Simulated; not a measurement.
# Sn2As4Zn2, PBE: a self-consistent calculation at fixed positions

Program: an electronic-structure code (development build), plane waves with its own PAW datasets. The cell is strained, with displaced atoms. It was generated, and needn't be a real material.

## Input

Lengths are in Å, energies in eV and positions fractional. Keys for the starting density, mixing and convergence are left out.

```yaml
crystal:
  lattice:
    - [0.00201, 5.845317, -0.010884]
    - [5.845844, 0.00201, 0.015097]
    - [2.90883, 2.934547, -5.847789]
  atoms:
    - { symbol: Sn, position: [0.507187, 0.512012, 0.984133], spin: 0.125 }
    - { symbol: Sn, position: [0.240137, 0.749775, 0.505368], spin: 0.125 }
    - { symbol: As, position: [0.343856, 0.347195, 0.772995], spin: 0.125 }
    - { symbol: As, position: [0.637172, 0.120017, 0.234101], spin: 0.125 }
    - { symbol: As, position: [0.884639, 0.917033, 0.74938], spin: 0.125 }
    - { symbol: As, position: [0.127573, 0.621915, 0.239445], spin: 0.125 }
    - { symbol: Zn, position: [0.015975, 0.975523, 0.996509], spin: 0.125 }
    - { symbol: Zn, position: [0.754084, 0.231211, 0.534863], spin: 0.125 }
kpoints:
  mp_grid: { grid: [4, 4, 3], shift: [0.0, 0.0, 0.5] }
magnetization:
  spin_polarized: true
scf:
  occupations: { method: fermi_dirac, width: 0.022 }
hamiltonian:
  pseudopotentials: { kind: paw }
  xc: pbe
basis:
  ecutwfc: 420
total_charge: 1.0
```

## Result

- Free energy: -38119.4922 eV per cell, -4764.9365 eV per atom (its zero depends on the PAW datasets)
- Energy extrapolated to zero smearing: -38119.4902 eV per cell
- Valence electrons: 111
- k-points at the start of the run: 26
- Spin: collinear, with every site's spin moment under 0.01 μB

Electrons near each atom are the smooth valence density's integral over a sphere (radii in Å: Sn 1.40, As 1.40, Zn 1.40). The spheres may overlap, only waves up to 11 Å⁻¹ are summed, and the values aren't ionic charges.

| Atom | Electrons |
|---|---|
| Sn 1 | 12.33 |
| Sn 2 | 12.28 |
| As 3 | 14.10 |
| As 4 | 13.97 |
| As 5 | 14.21 |
| As 6 | 14.13 |
| Zn 7 | 11.47 |
| Zn 8 | 11.27 |

Long-wave Fourier components of the smooth valence density, as its integral over the cell times exp(-iG·r), in electrons:

| h k l | d, Å | Re | Im |
|---|---|---|---|
| 0 0 1 | 5.850 | 4.27 | 4.02 |
| 0 1 0 | 5.240 | 4.17 | -0.67 |
| 1 0 1 | 5.237 | -2.46 | 0.46 |
| 1 0 0 | 5.221 | 3.14 | -3.01 |
| 0 1 1 | 5.219 | 3.08 | 2.62 |
| 1 1 1 | 4.135 | 0.87 | 4.01 |
| 1 -1 0 | 4.132 | -0.34 | 3.00 |
| 1 -1 1 | 3.385 | 33.7 | 39.1 |
| 1 1 0 | 3.378 | 35.6 | 42.8 |
| 1 1 2 | 3.375 | 35.7 | -43.9 |
| 1 -1 -1 | 3.365 | 35.8 | -44.1 |
| 0 1 -1 | 3.252 | -6.47 | -2.32 |
| 1 0 2 | 3.250 | 4.41 | -2.88 |
| 1 0 -1 | 3.239 | -2.08 | -2.42 |

This state isn't known to be the ground state.
